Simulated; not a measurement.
# V2F6, r2SCAN: a self-consistent calculation at fixed positions

Program: an electronic-structure code (development build), plane waves with its own PAW datasets. The cell is a known structure type with other elements put in, at an estimated volume. It was generated, and needn't be a real material.

## Input

Lengths are in Å, energies in eV and positions fractional. Keys for the starting density, mixing and convergence are left out.

```yaml
crystal:
  lattice:
    - [0.0, 3.86016904, 3.86016904]
    - [3.86016904, 0.0, 3.86016904]
    - [3.86016904, 3.86016904, 0.0]
  symmetry: { detect: false, time_reversal: true }
  atoms:
    - { symbol: V, position: [0.0, 0.0, 0.0], spin: 2.0 }
    - { symbol: V, position: [0.5, 0.5, 0.5], spin: 2.0 }
    - { symbol: F, position: [0.75, 0.25, 0.25] }
    - { symbol: F, position: [0.25, 0.75, 0.75] }
    - { symbol: F, position: [0.25, 0.75, 0.25] }
    - { symbol: F, position: [0.75, 0.25, 0.75] }
    - { symbol: F, position: [0.25, 0.25, 0.75] }
    - { symbol: F, position: [0.75, 0.75, 0.25] }
kpoints:
  mp_grid: { grid: [4, 4, 4], shift: [0.0, 0.0, 0.0] }
magnetization:
  spin_polarized: true
scf:
  occupations: { method: fermi_dirac }
hamiltonian:
  pseudopotentials: { kind: paw }
  xc: r2scan
basis:
  ecutwfc: 500
```

## Result

- Free energy: -10701.3606 eV per cell, -1337.6701 eV per atom (its zero depends on the PAW datasets)
- Energy extrapolated to zero smearing: -10701.3366 eV per cell
- Valence electrons: 68
- k-points at the start of the run: 36
- Spin: collinear
- Total spin moment of the cell: about 4.0 μB

Electrons near each atom are the smooth valence density's integral over a sphere (radii in Å: V 1.40, F 0.96). The spheres may overlap, only waves up to 11 Å⁻¹ are summed, and the values aren't ionic charges. The spin moments are the program's own, from other spheres that don't overlap.

| Atom | Electrons | Spin moment, μB |
|---|---|---|
| V 1 | 12.88 | 1.54 |
| V 2 | 12.88 | 1.54 |
| F 3 | 6.79 | 0.02 |
| F 4 | 6.79 | 0.02 |
| F 5 | 6.79 | 0.01 |
| F 6 | 6.79 | 0.01 |
| F 7 | 6.79 | 0.02 |
| F 8 | 6.79 | 0.02 |

Long-wave Fourier components of the smooth valence density, as the integral over the cell of the density times exp(-iG·r), in electrons:

| h k l | d, Å | Re | Im |
|---|---|---|---|
| 0 0 1 | 4.457 | -0.02 | 0.00 |
| 1 1 0 | 3.860 | 30.9 | 0.00 |
| 0 1 1 | 3.860 | 30.9 | 0.00 |
| 1 0 1 | 3.860 | 30.9 | 0.00 |
| 1 -1 0 | 2.730 | 4.80 | 0.00 |
| 0 1 -1 | 2.730 | 4.80 | 0.00 |
| 1 0 -1 | 2.730 | 4.88 | 0.00 |
| 1 2 1 | 2.730 | 4.80 | 0.00 |
| 2 1 1 | 2.730 | 4.89 | 0.00 |
| 1 1 2 | 2.730 | 4.89 | 0.00 |
| 0 2 1 | 2.328 | 0.11 | 0.00 |
| 1 2 0 | 2.328 | -0.08 | 0.00 |
| 1 -1 1 | 2.328 | -0.02 | 0.00 |
| 1 -1 -1 | 2.328 | 0.09 | 0.00 |

This state isn't known to be the ground state.
